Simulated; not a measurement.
# B3BiO6, r2SCAN: a self-consistent calculation at fixed positions

Program: an electronic-structure code (development build), plane waves with its own PAW datasets. The cell is strained, with displaced atoms. It was generated, and needn't be a real material.

## Input

Lengths are in Å, energies in eV and positions fractional. Keys for the starting density, mixing and convergence are left out.

```yaml
crystal:
  lattice:
    - [3.383672, 2.292497, 0.04403]
    - [3.597936, -2.597865, 0.085599]
    - [1.605051, -0.023017, -6.029118]
  atoms:
    - { symbol: B, position: [0.705621, 0.299491, 0.496518] }
    - { symbol: B, position: [0.306224, 0.195742, 0.307895] }
    - { symbol: B, position: [0.81155, 0.68717, 0.699153] }
    - { symbol: Bi, position: [0.990908, 0.006666, 0.997171] }
    - { symbol: O, position: [0.400838, 0.309065, 0.442907] }
    - { symbol: O, position: [0.701954, 0.604085, 0.545409] }
    - { symbol: O, position: [0.500865, 0.072435, 0.127283] }
    - { symbol: O, position: [0.913645, 0.500231, 0.874678] }
    - { symbol: O, position: [0.800427, 0.026253, 0.676138] }
    - { symbol: O, position: [0.976151, 0.201462, 0.314425] }
kpoints:
  mp_grid: { grid: [5, 4, 3], shift: [0.5, 0.5, 0.5] }
magnetization:
  spin_polarized: false
scf:
  occupations: { method: fermi_dirac }
  lower_state_search: "off"
hamiltonian:
  pseudopotentials: { kind: paw }
  xc: r2scan
basis:
  ecutwfc: 500
```

## Result

- Free energy: -16297.9742 eV per cell, -1629.7974 eV per atom (its zero depends on the PAW datasets)
- Energy extrapolated to zero smearing: -16297.9742 eV per cell
- Valence electrons: 60
- k-points at the start of the run: 30
- Spin: not polarised

Electrons near each atom are the smooth valence density's integral over a sphere (radii in Å: B 1.15, Bi 1.40, O 0.95). The spheres may overlap, only waves up to 11 Å⁻¹ are summed, and the values aren't ionic charges.

| Atom | Electrons |
|---|---|
| B 1 | 5.72 |
| B 2 | 6.39 |
| B 3 | 5.76 |
| Bi 4 | 12.96 |
| O 5 | 6.27 |
| O 6 | 6.13 |
| O 7 | 6.06 |
| O 8 | 6.01 |
| O 9 | 6.00 |
| O 10 | 6.16 |

Long-wave Fourier components of the smooth valence density, as the integral over the cell of the density times exp(-iG·r), in electrons:

| h k l | d, Å | Re | Im |
|---|---|---|---|
| 0 0 1 | 6.057 | 0.93 | -0.37 |
| 0 1 0 | 4.132 | 9.65 | -11.8 |
| 1 0 0 | 3.798 | 9.40 | 12.0 |
| 0 1 1 | 3.648 | 1.69 | -1.79 |
| 1 0 1 | 3.453 | 1.37 | 2.34 |
| 1 1 0 | 3.380 | 0.29 | -0.21 |
| 1 1 1 | 3.308 | 1.65 | -0.04 |
| 0 1 -1 | 3.219 | 20.5 | 7.79 |
| 0 0 2 | 3.029 | 8.56 | 0.67 |
| 1 0 -1 | 3.025 | 19.2 | -7.98 |
| 1 1 -1 | 2.690 | 3.66 | -0.59 |
| 0 1 2 | 2.615 | 4.75 | -7.40 |
| 1 1 2 | 2.584 | 9.32 | 0.43 |
| 1 0 2 | 2.557 | 4.56 | 7.49 |

This state isn't known to be the ground state.
